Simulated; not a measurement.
# TeRb2Cl6, a composed functional: a self-consistent calculation at fixed positions

Program: an electronic-structure code (development build), plane waves with its own PAW datasets. The cell is strained, with displaced atoms. It was generated, and needn't be a real material.

## Input

Lengths are in Å, energies in eV and positions fractional. Keys for the starting density, mixing and convergence are left out.

```yaml
crystal:
  lattice:
    - [0.007922, 4.893005, 4.893138]
    - [5.290754, -0.132623, 5.033683]
    - [5.216011, 4.958807, -0.05788]
  atoms:
    - { symbol: Te, position: [0.967829, 0.043222, 0.986555] }
    - { symbol: Rb, position: [0.294719, 0.231388, 0.226321] }
    - { symbol: Rb, position: [0.726735, 0.742656, 0.798815] }
    - { symbol: Cl, position: [0.750192, 0.235084, 0.216231] }
    - { symbol: Cl, position: [0.268076, 0.755425, 0.262447] }
    - { symbol: Cl, position: [0.25806, 0.749822, 0.75824] }
    - { symbol: Cl, position: [0.766627, 0.201371, 0.78048] }
    - { symbol: Cl, position: [0.250107, 0.242952, 0.761379] }
    - { symbol: Cl, position: [0.73629, 0.736808, 0.240432] }
kpoints:
  mp_grid: { grid: [3, 3, 3], shift: [0.5, 0.5, 0.0] }
magnetization:
  spin_polarized: false
scf:
  occupations: { method: fermi_dirac }
  lower_state_search: "off"
hamiltonian:
  pseudopotentials: { kind: paw }
  xc: { exchange: { b88: 0.39, slater: 0.61 }, correlation: lyp }
basis:
  ecutwfc: 420
```

## Result

- Free energy: -19535.2924 eV per cell, -2170.5880 eV per atom (its zero depends on the PAW datasets)
- Energy extrapolated to zero smearing: -19535.2924 eV per cell
- Valence electrons: 76
- k-points at the start of the run: 14
- Spin: not polarised

Electrons near each atom are the smooth valence density's integral over a sphere (radii in Å: Te 1.40, Rb 1.40, Cl 1.28). The spheres may overlap, only waves up to 11 Å⁻¹ are summed, and the values aren't ionic charges.

| Atom | Electrons |
|---|---|
| Te 1 | 14.44 |
| Rb 2 | 7.43 |
| Rb 3 | 7.43 |
| Cl 4 | 6.32 |
| Cl 5 | 6.14 |
| Cl 6 | 6.14 |
| Cl 7 | 6.46 |
| Cl 8 | 6.19 |
| Cl 9 | 6.14 |

Long-wave Fourier components of the smooth valence density, as the integral over the cell of the density times exp(-iG·r), in electrons:

| h k l | d, Å | Re | Im |
|---|---|---|---|
| 0 1 0 | 5.995 | 15.7 | -2.63 |
| 0 0 1 | 5.881 | 19.4 | 0.71 |
| 1 1 1 | 5.783 | 12.0 | 0.49 |
| 1 0 0 | 5.772 | 9.16 | 2.43 |
| 0 1 1 | 5.249 | 11.2 | -3.18 |
| 1 0 1 | 4.989 | 10.4 | 9.07 |
| 1 1 0 | 4.989 | 10.6 | -1.73 |
| 1 2 1 | 3.645 | 11.9 | -5.03 |
| 1 -1 0 | 3.639 | 10.9 | 5.89 |
| 0 1 -1 | 3.600 | 11.6 | -5.22 |
| 1 1 2 | 3.594 | 12.1 | 1.09 |
| 1 0 -1 | 3.588 | 11.0 | 2.07 |
| 2 1 1 | 3.460 | 11.4 | 2.17 |
| 0 2 1 | 3.173 | 5.64 | -4.57 |

This state isn't known to be the ground state.
